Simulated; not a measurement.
# Cs2OF5Pb2, a composed functional: a self-consistent calculation at fixed positions

Program: an electronic-structure code (development build), plane waves with its own PAW datasets. The cell is a crystal's, with a point defect. It was generated, and needn't be a real material.

## Input

Lengths are in Å, energies in eV and positions fractional. Keys for the starting density, mixing and convergence are left out.

```yaml
crystal:
  lattice:
    - [4.815609, -0.010163, -4.797323]
    - [-0.00418, 4.824465, 0.005983]
    - [4.800828, 0.001803, 4.782541]
  atoms:
    - { symbol: Cs, position: [0.005669, 0.512065, 0.491288] }
    - { symbol: Cs, position: [0.506339, 0.503199, 0.010848] }
    - { symbol: O, position: [0.244524, 0.003384, 0.239159] }
    - { symbol: F, position: [0.746494, 0.98195, 0.753902] }
    - { symbol: F, position: [0.002997, 0.50309, 0.000251] }
    - { symbol: F, position: [0.501414, 0.507958, 0.495549] }
    - { symbol: F, position: [0.243579, 0.006359, 0.744191] }
    - { symbol: F, position: [0.754271, 0.002751, 0.245991] }
    - { symbol: Pb, position: [0.996362, 0.988468, 0.00397] }
    - { symbol: Pb, position: [0.509762, 0.006717, 0.500472] }
kpoints:
  mp_grid: { grid: [3, 4, 3], shift: [0.5, 0.5, 0.5] }
magnetization:
  spin_polarized: false
scf:
  occupations: { method: fermi_dirac, width: 0.0446 }
  lower_state_search: "off"
hamiltonian:
  pseudopotentials: { kind: paw }
  xc: { exchange: { rpbe: 0.32, b88: 0.68 }, correlation: lyp }
basis:
  ecutwfc: 420
```

## Result

- Free energy: -39851.8197 eV per cell, -3985.1820 eV per atom (its zero depends on the PAW datasets)
- Energy extrapolated to zero smearing: -39851.8088 eV per cell
- Valence electrons: 87
- k-points at the start of the run: 18
- Spin: not polarised

Electrons near each atom are the smooth valence density's integral over a sphere (radii in Å: Cs 1.40, O 0.95, F 0.96, Pb 1.40). The spheres may overlap, only waves up to 11 Å⁻¹ are summed, and the values aren't ionic charges.

| Atom | Electrons |
|---|---|
| Cs 1 | 6.68 |
| Cs 2 | 6.68 |
| O 3 | 5.45 |
| F 4 | 6.66 |
| F 5 | 6.67 |
| F 6 | 6.67 |
| F 7 | 6.66 |
| F 8 | 6.68 |
| Pb 9 | 11.82 |
| Pb 10 | 11.79 |

Long-wave Fourier components of the smooth valence density, as its integral over the cell times exp(-iG·r), in electrons:

| h k l | d, Å | Re | Im |
|---|---|---|---|
| 1 0 0 | 6.797 | 0.53 | 1.80 |
| 0 0 1 | 6.776 | 0.49 | -0.42 |
| 0 1 0 | 4.824 | 21.6 | 1.54 |
| 1 0 1 | 4.808 | 23.5 | -0.25 |
| 1 0 -1 | 4.790 | 21.6 | 0.30 |
| 1 -1 0 | 3.940 | 1.41 | 0.61 |
| 0 1 1 | 3.931 | -0.22 | 2.08 |
| 0 1 -1 | 3.929 | 1.03 | -0.83 |
| 1 1 0 | 3.929 | -0.47 | 2.78 |
| 1 -1 1 | 3.409 | 13.4 | -0.30 |
| 1 -1 -1 | 3.403 | 11.4 | -0.81 |
| 1 1 1 | 3.403 | 13.3 | -1.52 |
| 2 0 0 | 3.399 | 13.3 | -2.29 |
| 1 1 -1 | 3.395 | 11.1 | 1.57 |

This state isn't known to be the ground state.
